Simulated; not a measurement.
# O8N3H2Ga, r2SCAN: a self-consistent calculation at fixed positions

Program: an electronic-structure code (development build), plane waves with its own PAW datasets. The cell is a crystal's, with a point defect. It was generated, and needn't be a real material.

## Input

Lengths are in Å, energies in eV and positions fractional. Keys for the starting density, mixing and convergence are left out.

```yaml
crystal:
  lattice:
    - [0.010463, 4.767693, 0.0541]
    - [4.909261, -2.373158, -0.006979]
    - [2.596284, -0.055162, -5.531373]
  atoms:
    - { symbol: O, position: [0.101321, 0.143689, 0.664002] }
    - { symbol: O, position: [0.916941, 0.832668, 0.375562] }
    - { symbol: "N", position: [0.524573, 0.011834, 0.764582] }
    - { symbol: "N", position: [0.498262, 0.964993, 0.239116] }
    - { symbol: O, position: [0.32696, 0.256287, 0.897772] }
    - { symbol: O, position: [0.114084, 0.755246, 0.095431] }
    - { symbol: O, position: [0.631104, 0.705049, 0.053632] }
    - { symbol: O, position: [0.877965, 0.299349, 0.890248] }
    - { symbol: O, position: [0.328422, 0.684983, 0.611848] }
    - { symbol: O, position: [0.671835, 0.332798, 0.351486] }
    - { symbol: H, position: [0.166335, 0.361459, 0.758479] }
    - { symbol: H, position: [0.81177, 0.631031, 0.219739] }
    - { symbol: Ga, position: [0.865484, 0.693612, 0.715456] }
    - { symbol: "N", position: [0.181086, 0.326282, 0.247597] }
kpoints:
  mp_grid: { grid: [4, 4, 3], shift: [0.0, 0.5, 0.0] }
magnetization:
  spin_polarized: false
scf:
  occupations: { method: cold, width: 0.0126 }
  lower_state_search: "off"
hamiltonian:
  pseudopotentials: { kind: paw }
  xc: r2scan
basis:
  ecutwfc: 500
```

## Result

- Free energy: -9478.9775 eV per cell, -677.0698 eV per atom (its zero depends on the PAW datasets)
- Energy extrapolated to zero smearing: -9478.9774 eV per cell
- Valence electrons: 78
- k-points at the start of the run: 24
- Spin: not polarised

Electrons near each atom are the smooth valence density's integral over a sphere (radii in Å: O 0.95, N 1.02, H 0.66, Ga 1.40). The spheres may overlap, only waves up to 11 Å⁻¹ are summed, and the values aren't ionic charges.

| Atom | Electrons |
|---|---|
| O 1 | 5.37 |
| O 2 | 5.42 |
| N 3 | 3.98 |
| N 4 | 3.92 |
| O 5 | 5.34 |
| O 6 | 5.29 |
| O 7 | 5.33 |
| O 8 | 5.42 |
| O 9 | 5.36 |
| O 10 | 5.28 |
| H 11 | 0.68 |
| H 12 | 0.65 |
| Ga 13 | 12.05 |
| N 14 | 3.92 |

Long-wave Fourier components of the smooth valence density, as its integral over the cell times exp(-iG·r), in electrons:

| h k l | d, Å | Re | Im |
|---|---|---|---|
| 0 0 1 | 5.541 | 2.57 | 8.46 |
| 0 1 1 | 4.527 | -1.92 | -3.94 |
| 0 1 0 | 4.457 | -0.52 | 7.64 |
| 1 0 0 | 4.227 | 6.86 | 3.83 |
| 1 -1 0 | 4.180 | 4.99 | -7.83 |
| 1 -1 -1 | 3.752 | -1.77 | -1.81 |
| 1 0 1 | 3.697 | -2.73 | 4.53 |
| 1 0 -1 | 3.102 | -2.89 | -6.17 |
| 1 -1 1 | 3.035 | -0.68 | 4.79 |
| 0 1 2 | 2.983 | 15.9 | 0.99 |
| 0 1 -1 | 2.923 | -1.12 | -1.85 |
| 0 0 2 | 2.770 | -12.7 | -1.80 |
| 1 1 1 | 2.687 | -1.68 | -10.5 |
| 1 -2 -1 | 2.683 | -2.69 | 1.93 |

This state isn't known to be the ground state.
